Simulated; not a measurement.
# Gd2Co4, a composed functional: a self-consistent calculation at fixed positions

Program: an electronic-structure code (development build), plane waves with its own PAW datasets. The cell is a known structure type with other elements put in, at an estimated volume. It was generated, and needn't be a real material.

## Input

Lengths are in Å, energies in eV and positions fractional. Keys for the starting density, mixing and convergence are left out.

```yaml
crystal:
  lattice:
    - [0.0, 3.532718, 3.532718]
    - [3.532718, 0.0, 3.532718]
    - [3.532718, 3.532718, 0.0]
  atoms:
    - { symbol: Gd, position: [0.0, 0.0, 0.0] }
    - { symbol: Gd, position: [0.25, 0.25, 0.25] }
    - { symbol: Co, position: [0.625, 0.625, 0.625] }
    - { symbol: Co, position: [0.125, 0.625, 0.625] }
    - { symbol: Co, position: [0.625, 0.625, 0.125] }
    - { symbol: Co, position: [0.625, 0.125, 0.625] }
kpoints:
  mp_grid: { grid: [5, 5, 5], shift: [0.0, 0.0, 0.0] }
magnetization:
  spin_polarized: false
scf:
  occupations: { method: fermi_dirac, width: 0.0559 }
  lower_state_search: "off"
hamiltonian:
  pseudopotentials: { kind: paw }
  xc:
    exchange: { pbe: { weight: 1.0, kappa: 0.766, mu: 0.1518 } }
    correlation: pbe
basis:
  ecutwfc: 420
```

## Result

- Free energy: -38885.3742 eV per cell, -6480.8957 eV per atom (its zero depends on the PAW datasets)
- Energy extrapolated to zero smearing: -38885.0662 eV per cell
- Valence electrons: 104
- k-points at the start of the run: 10
- Spin: not polarised

Electrons near each atom are the smooth valence density's integral over a sphere (radii in Å: Gd 1.40, Co 1.39). The spheres may overlap, only waves up to 11 Å⁻¹ are summed, and the values aren't ionic charges.

| Atom | Electrons |
|---|---|
| Gd 1 | 16.00 |
| Gd 2 | 16.00 |
| Co 3 | 16.88 |
| Co 4 | 16.88 |
| Co 5 | 16.88 |
| Co 6 | 16.88 |

Long-wave Fourier components of the smooth valence density, as its integral over the cell times exp(-iG·r), in electrons:

| h k l | d, Å | Re | Im |
|---|---|---|---|
| 0 1 0 | 4.079 | -7.15 | 7.15 |
| 1 0 0 | 4.079 | -7.15 | 7.15 |
| 0 0 1 | 4.079 | -7.15 | 7.15 |
| 1 1 1 | 4.079 | -7.15 | -7.15 |
| 1 2 1 | 2.498 | 17.5 | 0.00 |
| 1 -1 0 | 2.498 | 17.5 | 0.00 |
| 2 1 1 | 2.498 | 17.5 | 0.00 |
| 0 1 -1 | 2.498 | 17.5 | 0.00 |
| 1 0 -1 | 2.498 | 17.5 | 0.00 |
| 1 1 2 | 2.498 | 17.5 | 0.00 |
| 1 -1 1 | 2.130 | 21.4 | -21.4 |
| 1 -1 -1 | 2.130 | 21.4 | 21.4 |
| 0 2 1 | 2.130 | 21.4 | 21.4 |
| 1 2 0 | 2.130 | 21.4 | 21.4 |

This state isn't known to be the ground state.
